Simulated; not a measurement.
# RhZrF6, PBE: a self-consistent calculation at fixed positions

Program: an electronic-structure code (development build), plane waves with its own PAW datasets. The cell is a known structure type with other elements put in, then strained and with its atoms displaced. It was generated, and needn't be a real material.

## Input

Lengths are in Å, energies in eV and positions fractional. Keys for the starting density, mixing and convergence are left out.

```yaml
crystal:
  lattice:
    - [-0.012431, 4.045406, 4.099678]
    - [4.141026, -0.080161, 4.167408]
    - [4.037302, 4.009411, 0.023564]
  atoms:
    - { symbol: Rh, position: [0.006281, 0.998005, 0.973374] }
    - { symbol: Zr, position: [0.483361, 0.528821, 0.518775] }
    - { symbol: F, position: [0.740941, 0.243088, 0.247411] }
    - { symbol: F, position: [0.292723, 0.718415, 0.226202] }
    - { symbol: F, position: [0.229305, 0.788768, 0.753924] }
    - { symbol: F, position: [0.769371, 0.224139, 0.722862] }
    - { symbol: F, position: [0.24697, 0.228787, 0.777026] }
    - { symbol: F, position: [0.72178, 0.748574, 0.284163] }
kpoints:
  mp_grid: { grid: [4, 4, 4], shift: [0.5, 0.0, 0.0] }
magnetization:
  spin_polarized: false
scf:
  occupations: { method: fermi_dirac }
  lower_state_search: "off"
hamiltonian:
  pseudopotentials: { kind: paw }
  xc: pbe
basis:
  ecutwfc: 420
```

## Result

- Free energy: -15439.7042 eV per cell, -1929.9630 eV per atom (its zero depends on the PAW datasets)
- Energy extrapolated to zero smearing: -15439.6364 eV per cell
- Valence electrons: 71
- k-points at the start of the run: 32
- Spin: not polarised

Electrons near each atom are the smooth valence density's integral over a sphere (radii in Å: Rh 1.40, Zr 1.40, F 0.96). The spheres may overlap, only waves up to 11 Å⁻¹ are summed, and the values aren't ionic charges.

| Atom | Electrons |
|---|---|
| Rh 1 | 16.75 |
| Zr 2 | 10.34 |
| F 3 | 6.68 |
| F 4 | 6.73 |
| F 5 | 6.88 |
| F 6 | 6.76 |
| F 7 | 6.73 |
| F 8 | 6.76 |

Long-wave Fourier components of the smooth valence density, as its integral over the cell times exp(-iG·r), in electrons:

| h k l | d, Å | Re | Im |
|---|---|---|---|
| 0 1 0 | 4.825 | 7.92 | 1.36 |
| 1 0 0 | 4.721 | 3.90 | -1.20 |
| 1 1 1 | 4.700 | 6.23 | 3.18 |
| 0 0 1 | 4.665 | 5.04 | 3.14 |
| 1 1 0 | 4.121 | 32.9 | -3.29 |
| 0 1 1 | 4.093 | 31.7 | 4.01 |
| 1 0 1 | 4.066 | 32.5 | 1.91 |
| 1 2 1 | 2.937 | 4.64 | 3.57 |
| 1 -1 0 | 2.926 | 6.04 | 3.28 |
| 0 1 -1 | 2.909 | 5.23 | -6.03 |
| 2 1 1 | 2.880 | 5.11 | 1.14 |
| 1 0 -1 | 2.873 | 4.67 | -8.68 |
| 1 1 2 | 2.845 | 4.64 | -3.94 |
| 1 2 0 | 2.509 | 6.81 | 0.87 |

This state isn't known to be the ground state.
